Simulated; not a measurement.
# IYbBiO4, r2SCAN: a self-consistent calculation at fixed positions

Program: an electronic-structure code (development build), plane waves with its own PAW datasets. The cell is a crystal's, with a point defect. It was generated, and needn't be a real material.

## Input

Lengths are in Å, energies in eV and positions fractional. Keys for the starting density, mixing and convergence are left out.

```yaml
crystal:
  lattice:
    - [3.73142, 0.075876, -0.015519]
    - [0.075876, 3.735639, 0.027701]
    - [-0.03824, 0.068255, 9.386197]
  atoms:
    - { symbol: I, position: [0.99439, 0.962527, 0.489691] }
    - { symbol: Yb, position: [0.023003, 0.026062, 0.003215] }
    - { symbol: Bi, position: [0.471199, 0.5319, 0.757629] }
    - { symbol: O, position: [0.494544, 0.009532, 0.880156] }
    - { symbol: O, position: [0.950913, 0.553525, 0.858333] }
    - { symbol: O, position: [0.477565, 0.997336, 0.151156] }
    - { symbol: O, position: [0.96281, 0.454712, 0.139974] }
kpoints:
  mp_grid: { grid: [5, 5, 2], shift: [0.0, 0.0, 0.0] }
magnetization:
  spin_polarized: false
scf:
  occupations: { method: fermi_dirac }
  lower_state_search: standard
hamiltonian:
  pseudopotentials: { kind: paw }
  xc: r2scan
basis:
  ecutwfc: 500
```

## Result

- Free energy: -36015.4842 eV per cell, -5145.0692 eV per atom (its zero depends on the PAW datasets)
- Energy extrapolated to zero smearing: -36015.3417 eV per cell
- Valence electrons: 80
- k-points at the start of the run: 26
- Spin: not polarised

Electrons near each atom are the smooth valence density's integral over a sphere (radii in Å: I 1.40, Yb 1.40, Bi 1.40, O 0.95). The spheres may overlap, only waves up to 11 Å⁻¹ are summed, and the values aren't ionic charges.

| Atom | Electrons |
|---|---|
| I 1 | 14.93 |
| Yb 2 | 22.32 |
| Bi 3 | 12.96 |
| O 4 | 5.82 |
| O 5 | 5.84 |
| O 6 | 5.34 |
| O 7 | 5.40 |

Long-wave Fourier components of the smooth valence density, as its integral over the cell times exp(-iG·r), in electrons:

| h k l | d, Å | Re | Im |
|---|---|---|---|
| 0 0 1 | 9.385 | 22.6 | 11.4 |
| 0 0 2 | 4.693 | 18.6 | 2.27 |
| 0 1 0 | 3.733 | 20.7 | 1.72 |
| 1 0 0 | 3.729 | 20.3 | -2.12 |
| 0 1 1 | 3.487 | 2.91 | -15.9 |
| 1 0 -1 | 3.476 | 4.58 | 7.43 |
| 1 0 1 | 3.455 | 6.33 | -11.1 |
| 0 1 -1 | 3.451 | 10.3 | 4.89 |
| 0 0 3 | 3.128 | -9.88 | -8.69 |
| 0 1 2 | 2.943 | 30.8 | -1.70 |
| 1 0 -2 | 2.932 | 33.5 | -0.45 |
| 1 0 2 | 2.907 | 31.7 | -1.26 |
| 0 1 -2 | 2.900 | 36.0 | -2.25 |
| 1 1 0 | 2.694 | 14.3 | -4.74 |

This state isn't known to be the ground state.
